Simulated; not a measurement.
# Si2SmAg2, PBE: a self-consistent calculation at fixed positions

Program: an electronic-structure code (development build), plane waves with its own PAW datasets. The cell matches entry 1509716 of the Crystallography Open Database, at 1.042 times its volume per atom.

## Input

Lengths are in Å, energies in eV and positions fractional. Keys for the starting density, mixing and convergence are left out.

```yaml
crystal:
  lattice:
    - [0.0, 4.226392, 0.0]
    - [4.226392, 0.0, 0.0]
    - [2.113196, 2.113196, -5.418581]
  atoms:
    - { symbol: Si, position: [0.378, 0.378, 0.244] }
    - { symbol: Si, position: [0.622, 0.622, 0.756] }
    - { symbol: Sm, position: [0.0, 0.0, 0.0] }
    - { symbol: Ag, position: [0.75, 0.25, 0.5] }
    - { symbol: Ag, position: [0.25, 0.75, 0.5] }
kpoints:
  mp_grid: { grid: [5, 5, 4], shift: [0.0, 0.0, 0.5] }
magnetization:
  spin_polarized: false
scf:
  occupations: { method: fermi_dirac }
  lower_state_search: "off"
hamiltonian:
  pseudopotentials: { kind: paw }
  xc: pbe
basis:
  ecutwfc: 420
```

## Result

- Free energy: -24694.4718 eV per cell, -4938.8944 eV per atom (its zero depends on the PAW datasets)
- Energy extrapolated to zero smearing: -24694.0574 eV per cell
- Valence electrons: 62
- k-points at the start of the run: 30
- Spin: not polarised

Electrons near each atom are the smooth valence density's integral over a sphere (radii in Å: Si 1.40, Sm 1.40, Ag 1.40). The spheres may overlap, only waves up to 11 Å⁻¹ are summed, and the values aren't ionic charges.

| Atom | Electrons |
|---|---|
| Si 1 | 3.41 |
| Si 2 | 3.41 |
| Sm 3 | 13.63 |
| Ag 4 | 18.32 |
| Ag 5 | 18.32 |

Long-wave Fourier components of the smooth valence density, as its integral over the cell times exp(-iG·r), in electrons:

| h k l | d, Å | Re | Im |
|---|---|---|---|
| 0 0 1 | 5.419 | -20.1 | 0.00 |
| 0 1 0 | 3.938 | 8.00 | 0.00 |
| 0 1 1 | 3.938 | 8.00 | 0.00 |
| 1 0 0 | 3.938 | 8.00 | 0.00 |
| 1 0 1 | 3.938 | 8.00 | 0.00 |
| 1 1 1 | 2.989 | -14.5 | 0.00 |
| 1 -1 0 | 2.989 | -14.5 | 0.00 |
| 0 1 2 | 2.746 | 8.94 | 0.00 |
| 0 1 -1 | 2.746 | 8.95 | 0.00 |
| 1 0 2 | 2.746 | 8.94 | 0.00 |
| 1 0 -1 | 2.746 | 8.95 | 0.00 |
| 0 0 2 | 2.709 | 29.4 | 0.00 |
| 1 1 0 | 2.617 | 30.0 | 0.00 |
| 1 1 2 | 2.617 | 30.0 | 0.00 |

This state isn't known to be the ground state.
